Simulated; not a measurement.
# Cd2Cl6Cs2, PBE0: a self-consistent calculation at fixed positions

Program: an electronic-structure code (development build), plane waves with its own PAW datasets. The cell is a known structure type with other elements put in, at an estimated volume. It was generated, and needn't be a real material.

## Input

Lengths are in Å, energies in eV and positions fractional. Keys for the starting density, mixing and convergence are left out.

```yaml
crystal:
  lattice:
    - [3.327865, 5.764028, 0.0]
    - [-3.327865, 5.764028, 0.0]
    - [0.0, 0.0, 5.720225]
  atoms:
    - { symbol: Cd, position: [0.0, 0.0, 0.0] }
    - { symbol: Cd, position: [0.0, 0.0, 0.5] }
    - { symbol: Cl, position: [0.19, 0.62, 0.25] }
    - { symbol: Cl, position: [0.38, 0.81, 0.75] }
    - { symbol: Cl, position: [0.19, 0.19, 0.25] }
    - { symbol: Cl, position: [0.81, 0.38, 0.75] }
    - { symbol: Cl, position: [0.62, 0.19, 0.25] }
    - { symbol: Cl, position: [0.81, 0.81, 0.75] }
    - { symbol: Cs, position: [0.6667, 0.6666, 0.25] }
    - { symbol: Cs, position: [0.3334, 0.3333, 0.75] }
kpoints:
  mp_grid: { grid: [2, 2, 2], shift: [0, 0, 0] }
magnetization:
  spin_polarized: false
scf:
  occupations: { method: gaussian, width: 0.0249 }
hamiltonian:
  pseudopotentials: { kind: paw }
  xc: pbe0
basis:
  ecutwfc: 420
```

## Result

The hybrid ran on the mesh above. Its free energy and density were then corrected to a 3×3×3 mesh, by adding the change that a PBE run showed between the two meshes.

- Free energy: -34358.8508 eV per cell, -3435.8851 eV per atom (its zero depends on the PAW datasets)
- Valence electrons: 100
- k-points at the start of the run: 6
- Spin: not polarised

Electrons near each atom are the smooth valence density's integral over a sphere (radii in Å: Cd 1.40, Cl 1.28, Cs 1.40). The spheres may overlap, only waves up to 11 Å⁻¹ are summed, and the values aren't ionic charges.

| Atom | Electrons |
|---|---|
| Cd 1 | 18.71 |
| Cd 2 | 18.71 |
| Cl 3 | 6.30 |
| Cl 4 | 6.30 |
| Cl 5 | 6.30 |
| Cl 6 | 6.30 |
| Cl 7 | 6.30 |
| Cl 8 | 6.30 |
| Cs 9 | 6.74 |
| Cs 10 | 6.74 |

Long-wave Fourier components of the smooth valence density, as its integral over the cell times exp(-iG·r), in electrons:

| h k l | d, Å | Re | Im |
|---|---|---|---|
| 0 1 0 | 5.764 | 28.8 | 0.00 |
| 1 0 0 | 5.764 | 28.8 | 0.00 |
| 1 1 0 | 5.764 | 28.8 | 0.00 |
| 0 1 1 | 4.060 | -3.05 | 0.00 |
| 0 1 -1 | 4.060 | 3.05 | 0.00 |
| 1 0 1 | 4.060 | -3.05 | 0.00 |
| 1 0 -1 | 4.060 | 3.05 | 0.00 |
| 1 1 1 | 4.060 | 3.05 | 0.00 |
| 1 1 -1 | 4.060 | -3.05 | 0.00 |
| 1 -1 0 | 3.328 | 29.1 | 0.00 |
| 1 2 0 | 3.328 | 29.1 | 0.00 |
| 2 1 0 | 3.328 | 29.1 | 0.00 |
| 0 2 0 | 2.882 | 14.1 | 0.00 |
| 2 0 0 | 2.882 | 14.1 | 0.00 |

This state isn't known to be the ground state.
